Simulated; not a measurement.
# O6Co2Ba2, r2SCAN: a self-consistent calculation at fixed positions

Program: an electronic-structure code (development build), plane waves with its own PAW datasets. The cell is disordered. It was generated, and needn't be a real material.

## Input

Lengths are in Å, energies in eV and positions fractional. Keys for the starting density, mixing and convergence are left out.

```yaml
crystal:
  lattice:
    - [4.695699, 0.26385, 0.274431]
    - [0.017194, 5.879985, 0.027392]
    - [0.751439, 0.554114, 4.860819]
  atoms:
    - { symbol: O, position: [0.277397, 0.705876, 0.503622] }
    - { symbol: O, position: [0.927303, 0.558924, 0.728741] }
    - { symbol: O, position: [0.845083, 0.7304, 0.272795] }
    - { symbol: Co, position: [0.697728, 0.41199, 0.36491] }
    - { symbol: Co, position: [0.399527, 0.991978, 0.248496] }
    - { symbol: Ba, position: [0.374757, 0.45011, 0.930514] }
    - { symbol: Ba, position: [0.739589, 0.971894, 0.681524] }
    - { symbol: O, position: [0.997629, 0.980552, 0.168153] }
    - { symbol: O, position: [0.074857, 0.528761, 0.402102] }
    - { symbol: O, position: [0.220552, 0.858461, 0.791692] }
kpoints:
  mp_grid: { grid: [4, 3, 4], shift: [0.0, 0.5, 0.5] }
magnetization:
  spin_polarized: false
scf:
  occupations: { method: fermi_dirac }
  lower_state_search: "off"
hamiltonian:
  pseudopotentials: { kind: paw }
  xc: r2scan
basis:
  ecutwfc: 500
```

## Result

- Free energy: -25584.0568 eV per cell, -2558.4057 eV per atom (its zero depends on the PAW datasets)
- Energy extrapolated to zero smearing: -25583.8889 eV per cell
- Valence electrons: 90
- k-points at the start of the run: 24
- Spin: not polarised

Electrons near each atom are the smooth valence density's integral over a sphere (radii in Å: O 0.95, Co 1.39, Ba 1.40). The spheres may overlap, only waves up to 11 Å⁻¹ are summed, and the values aren't ionic charges.

| Atom | Electrons |
|---|---|
| O 1 | 5.58 |
| O 2 | 5.57 |
| O 3 | 5.56 |
| Co 4 | 16.56 |
| Co 5 | 16.47 |
| Ba 6 | 7.51 |
| Ba 7 | 7.54 |
| O 8 | 5.52 |
| O 9 | 5.59 |
| O 10 | 5.56 |

Long-wave Fourier components of the smooth valence density, as its integral over the cell times exp(-iG·r), in electrons:

| h k l | d, Å | Re | Im |
|---|---|---|---|
| 0 1 0 | 5.836 | -1.13 | 10.5 |
| 0 0 1 | 4.806 | -13.7 | -19.9 |
| 1 0 0 | 4.598 | -3.65 | 1.11 |
| 0 1 1 | 3.922 | 5.84 | -6.96 |
| 1 0 1 | 3.737 | 3.23 | -0.77 |
| 1 1 0 | 3.675 | 1.98 | -5.17 |
| 1 -1 0 | 3.552 | -16.7 | -21.7 |
| 0 1 -1 | 3.530 | 15.6 | 3.42 |
| 1 1 1 | 3.320 | -14.8 | 8.02 |
| 1 0 -1 | 3.021 | -4.53 | -16.0 |
| 1 -1 1 | 2.999 | -3.14 | 8.63 |
| 0 2 0 | 2.918 | 26.3 | 13.1 |
| 1 -1 -1 | 2.733 | 26.4 | 1.15 |
| 1 1 -1 | 2.636 | 8.23 | -0.48 |

This state isn't known to be the ground state.
